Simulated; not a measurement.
# Cu2F4, r2SCAN: a self-consistent calculation at fixed positions

Program: an electronic-structure code (development build), plane waves with its own PAW datasets. The cell is strained, with displaced atoms. It was generated, and needn't be a real material.

## Input

Lengths are in Å, energies in eV and positions fractional. Keys for the starting density, mixing and convergence are left out.

```yaml
crystal:
  lattice:
    - [3.496636, -0.087846, 0.097316]
    - [-0.121296, 4.418153, 0.153029]
    - [0.704102, 0.139463, 4.634469]
  atoms:
    - { symbol: Cu, position: [0.983591, 0.982134, 0.012885], spin: 1.0 }
    - { symbol: Cu, position: [0.407202, 0.507703, 0.467272], spin: 1.0 }
    - { symbol: F, position: [0.936372, 0.330268, 0.33557] }
    - { symbol: F, position: [0.586343, 0.781368, 0.217014] }
    - { symbol: F, position: [0.00204, 0.711755, 0.715233] }
    - { symbol: F, position: [0.456058, 0.148827, 0.783279] }
kpoints:
  mp_grid: { grid: [5, 4, 4], shift: [0.0, 0.0, 0.5] }
magnetization:
  spin_polarized: true
scf:
  occupations: { method: fermi_dirac, width: 0.0841 }
hamiltonian:
  pseudopotentials: { kind: paw }
  xc: r2scan
basis:
  ecutwfc: 500
```

## Result

- Free energy: -16499.2592 eV per cell, -2749.8765 eV per atom (its zero depends on the PAW datasets)
- Energy extrapolated to zero smearing: -16499.2587 eV per cell
- Valence electrons: 66
- k-points at the start of the run: 40
- Spin: collinear
- Total spin moment of the cell: about 0.0 μB

Electrons near each atom are the smooth valence density's integral over a sphere (radii in Å: Cu 1.40, F 0.96). The spheres may overlap, only waves up to 11 Å⁻¹ are summed, and the values aren't ionic charges. The spin moments are the program's own, from other spheres that don't overlap.

| Atom | Electrons | Spin moment, μB |
|---|---|---|
| Cu 1 | 19.18 | 0.68 |
| Cu 2 | 19.35 | -0.69 |
| F 3 | 6.73 | -0.01 |
| F 4 | 6.95 | -0.02 |
| F 5 | 6.74 | 0.04 |
| F 6 | 6.72 | 0.03 |

Long-wave Fourier components of the smooth valence density, as its integral over the cell times exp(-iG·r), in electrons:

| h k l | d, Å | Re | Im |
|---|---|---|---|
| 0 0 1 | 4.604 | -1.73 | -3.86 |
| 0 1 0 | 4.406 | 0.34 | 4.32 |
| 1 0 0 | 3.437 | 3.05 | -3.15 |
| 0 1 1 | 3.301 | 32.5 | 7.66 |
| 0 1 -1 | 3.077 | 30.6 | -2.58 |
| 1 0 1 | 3.029 | 24.9 | 10.1 |
| 1 -1 0 | 2.797 | 19.6 | 6.27 |
| 1 1 0 | 2.631 | 15.8 | 9.03 |
| 1 0 -1 | 2.543 | 14.7 | 6.19 |
| 1 -1 1 | 2.507 | 22.7 | -12.8 |
| 1 1 1 | 2.485 | -12.9 | -6.89 |
| 0 0 2 | 2.302 | 9.23 | 5.12 |
| 1 -1 -1 | 2.289 | -12.0 | -3.68 |
| 0 2 0 | 2.203 | 12.5 | 0.73 |

This state isn't known to be the ground state.
